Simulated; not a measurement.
# TlBa2Sb2, BLYP: a self-consistent calculation at fixed positions

Program: an electronic-structure code (development build), plane waves with its own PAW datasets. The cell is a known structure type with other elements put in, then strained and with its atoms displaced. It was generated, and needn't be a real material.

## Input

Lengths are in Å, energies in eV and positions fractional. Keys for the starting density, mixing and convergence are left out.

```yaml
crystal:
  lattice:
    - [-2.238501, 3.737092, 4.808731]
    - [4.712337, 0.047234, 0.077484]
    - [2.314111, 3.846921, -4.857339]
  atoms:
    - { symbol: Tl, position: [0.998698, 0.99991, 0.000378] }
    - { symbol: Ba, position: [0.695818, 0.214466, 0.274207] }
    - { symbol: Ba, position: [0.261612, 0.77706, 0.70407] }
    - { symbol: Sb, position: [0.680138, 0.49486, 0.681245] }
    - { symbol: Sb, position: [0.285671, 0.506178, 0.282] }
kpoints:
  mp_grid: { grid: [3, 4, 3], shift: [0.5, 0.5, 0.0] }
magnetization:
  spin_polarized: false
scf:
  occupations: { method: fermi_dirac }
  lower_state_search: "off"
hamiltonian:
  pseudopotentials: { kind: paw }
  xc: blyp
basis:
  ecutwfc: 420
```

## Result

- Free energy: -36414.5476 eV per cell, -7282.9095 eV per atom (its zero depends on the PAW datasets)
- Energy extrapolated to zero smearing: -36414.4890 eV per cell
- Valence electrons: 63
- k-points at the start of the run: 18
- Spin: not polarised

Electrons near each atom are the smooth valence density's integral over a sphere (radii in Å: Tl 1.40, Ba 1.40, Sb 1.40). The spheres may overlap, only waves up to 11 Å⁻¹ are summed, and the values aren't ionic charges.

| Atom | Electrons |
|---|---|
| Tl 1 | 11.32 |
| Ba 2 | 7.40 |
| Ba 3 | 7.40 |
| Sb 4 | 13.20 |
| Sb 5 | 13.22 |

Long-wave Fourier components of the smooth valence density, as its integral over the cell times exp(-iG·r), in electrons:

| h k l | d, Å | Re | Im |
|---|---|---|---|
| 0 0 1 | 6.022 | -0.32 | -1.16 |
| 1 0 0 | 5.945 | -0.48 | -1.18 |
| 1 0 -1 | 4.870 | 22.7 | -0.84 |
| 0 1 0 | 4.296 | -11.2 | 0.14 |
| 1 -1 -1 | 4.186 | -10.7 | 0.30 |
| 0 1 1 | 4.038 | 6.09 | -0.16 |
| 1 -1 0 | 3.965 | 4.96 | -0.33 |
| 1 0 1 | 3.791 | 1.49 | -1.78 |
| 1 1 0 | 3.141 | 20.6 | 1.87 |
| 0 1 -1 | 3.128 | 19.1 | -0.89 |
| 1 -1 -2 | 3.076 | 19.5 | -0.85 |
| 2 -1 -1 | 3.023 | 18.6 | 1.79 |
| 0 0 2 | 3.011 | -13.4 | -4.19 |
| 1 0 -2 | 2.999 | 5.78 | 0.70 |

This state isn't known to be the ground state.
